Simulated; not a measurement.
# O4Na2Fe2, r2SCAN: a self-consistent calculation at fixed positions

Program: an electronic-structure code (development build), plane waves with its own PAW datasets. The cell is a known structure type with other elements put in, at an estimated volume. It was generated, and needn't be a real material. It carries a charge of -1 e.

## Input

Lengths are in Å, energies in eV and positions fractional. Keys for the starting density, mixing and convergence are left out.

```yaml
crystal:
  lattice:
    - [2.68616416, 0.0, 0.0]
    - [2.68545926, 10.25614021, 0.0]
    - [1.34163475, -0.03281471, 3.10536375]
  atoms:
    - { symbol: O, position: [0.425, 0.115, 0.92] }
    - { symbol: O, position: [0.425, 0.615, 0.92] }
    - { symbol: O, position: [0.575, 0.385, 0.08] }
    - { symbol: O, position: [0.575, 0.885, 0.08] }
    - { symbol: Na, position: [0.0, 0.25, 0.5] }
    - { symbol: Na, position: [0.0, 0.75, 0.5] }
    - { symbol: Fe, position: [0.0, 0.0, 0.0] }
    - { symbol: Fe, position: [0.0, 0.5, 0.0] }
kpoints:
  mp_grid: { grid: [7, 2, 6], shift: [0.5, 0.5, 0.5] }
magnetization:
  spin_polarized: true
scf:
  occupations: { method: fermi_dirac }
hamiltonian:
  pseudopotentials: { kind: paw }
  xc: r2scan
total_charge: -1
basis:
  ecutwfc: 500
```

## Result

- Free energy: -14215.5699 eV per cell, -1776.9462 eV per atom (its zero depends on the PAW datasets)
- Energy extrapolated to zero smearing: -14215.5380 eV per cell
- Valence electrons: 75
- k-points at the start of the run: 42
- Spin: collinear
- Total spin moment of the cell: about 5.0 μB

Electrons near each atom are the smooth valence density's integral over a sphere (radii in Å: O 0.95, Na 1.40, Fe 1.40). The spheres may overlap, only waves up to 11 Å⁻¹ are summed, and the values aren't ionic charges. The spin moments are the program's own, from other spheres that don't overlap.

| Atom | Electrons | Spin moment, μB |
|---|---|---|
| O 1 | 5.86 | 0.09 |
| O 2 | 5.86 | 0.09 |
| O 3 | 5.86 | 0.09 |
| O 4 | 5.86 | 0.09 |
| Na 5 | 8.66 | 0.00 |
| Na 6 | 8.66 | 0.00 |
| Fe 7 | 17.33 | 2.02 |
| Fe 8 | 17.33 | 2.02 |

Long-wave Fourier components of the smooth valence density, as the integral over the cell of the density times exp(-iG·r), in electrons:

| h k l | d, Å | Re | Im |
|---|---|---|---|
| 0 2 0 | 5.128 | 14.9 | 0.00 |
| 0 0 1 | 3.105 | 25.7 | 0.00 |
| 0 2 -1 | 2.669 | 27.4 | 0.00 |
| 0 2 1 | 2.644 | 43.0 | 0.00 |
| 0 4 0 | 2.564 | 17.4 | 0.00 |
| 1 2 0 | 2.400 | -0.77 | 0.00 |
| 1 0 1 | 2.399 | -0.77 | 0.00 |
| 1 0 0 | 2.395 | 18.2 | 0.00 |
| 1 2 1 | 2.394 | 18.2 | 0.00 |
| 1 4 0 | 2.004 | 37.1 | 0.00 |
| 1 -2 1 | 2.003 | 37.1 | 0.00 |
| 1 -2 0 | 1.996 | 10.5 | 0.00 |
| 1 4 1 | 1.995 | 10.5 | 0.00 |
| 0 4 -1 | 1.987 | -5.44 | 0.00 |

This state isn't known to be the ground state.
